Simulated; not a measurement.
# Mg2S2O8, PBE: a self-consistent calculation at fixed positions

Program: an electronic-structure code (development build), plane waves with its own PAW datasets. The cell is disordered. It was generated, and needn't be a real material.

## Input

Lengths are in Å, energies in eV and positions fractional. Keys for the starting density, mixing and convergence are left out.

```yaml
crystal:
  lattice:
    - [5.475833, -0.592997, -0.31262]
    - [0.56694, 5.539456, -0.614171]
    - [0.203627, 0.143849, 4.865213]
  atoms:
    - { symbol: Mg, position: [0.991456, 0.843614, 0.160005] }
    - { symbol: Mg, position: [0.690242, 0.421936, 0.352941] }
    - { symbol: S, position: [0.240804, 0.534244, 0.764935] }
    - { symbol: S, position: [0.89932, 0.239563, 0.847483] }
    - { symbol: O, position: [0.474631, 0.868992, 0.856181] }
    - { symbol: O, position: [0.603749, 0.01952, 0.533158] }
    - { symbol: O, position: [0.147833, 0.948995, 0.657392] }
    - { symbol: O, position: [0.377509, 0.753593, 0.424911] }
    - { symbol: O, position: [0.303913, 0.203223, 0.462596] }
    - { symbol: O, position: [0.134119, 0.417655, 0.217574] }
    - { symbol: O, position: [0.833904, 0.781066, 0.664319] }
    - { symbol: O, position: [0.643353, 0.55697, 0.868579] }
kpoints:
  mp_grid: { grid: [3, 3, 4], shift: [0.5, 0.0, 0.5] }
magnetization:
  spin_polarized: false
scf:
  occupations: { method: fermi_dirac }
  lower_state_search: "off"
hamiltonian:
  pseudopotentials: { kind: paw }
  xc: pbe
basis:
  ecutwfc: 420
```

## Result

- Free energy: -10163.4486 eV per cell, -846.9540 eV per atom (its zero depends on the PAW datasets)
- Energy extrapolated to zero smearing: -10163.3011 eV per cell
- Valence electrons: 80
- k-points at the start of the run: 18
- Spin: not polarised

Electrons near each atom are the smooth valence density's integral over a sphere (radii in Å: Mg 1.40, S 1.32, O 0.95). The spheres may overlap, only waves up to 11 Å⁻¹ are summed, and the values aren't ionic charges.

| Atom | Electrons |
|---|---|
| Mg 1 | 8.53 |
| Mg 2 | 8.60 |
| S 3 | 4.83 |
| S 4 | 5.01 |
| O 5 | 5.25 |
| O 6 | 5.26 |
| O 7 | 5.28 |
| O 8 | 5.31 |
| O 9 | 5.28 |
| O 10 | 5.34 |
| O 11 | 5.33 |
| O 12 | 5.36 |

Long-wave Fourier components of the smooth valence density, as the integral over the cell of the density times exp(-iG·r), in electrons:

| h k l | d, Å | Re | Im |
|---|---|---|---|
| 0 1 0 | 5.586 | 0.17 | 9.32 |
| 1 0 0 | 5.516 | 0.13 | 0.60 |
| 0 0 1 | 4.857 | -10.4 | 3.29 |
| 1 -1 0 | 3.927 | 2.51 | -5.39 |
| 1 1 0 | 3.923 | 1.90 | -4.41 |
| 0 1 -1 | 3.811 | 1.03 | -3.47 |
| 1 0 -1 | 3.679 | 10.3 | 7.80 |
| 1 0 1 | 3.612 | 6.50 | -2.51 |
| 0 1 1 | 3.534 | -10.5 | 11.4 |
| 1 1 -1 | 3.156 | -2.80 | 2.91 |
| 1 -1 1 | 3.116 | -3.52 | 5.30 |
| 1 -1 -1 | 2.995 | 7.69 | 3.35 |
| 1 1 1 | 2.957 | 7.74 | -3.26 |
| 0 2 0 | 2.793 | 1.72 | 16.5 |

This state isn't known to be the ground state.
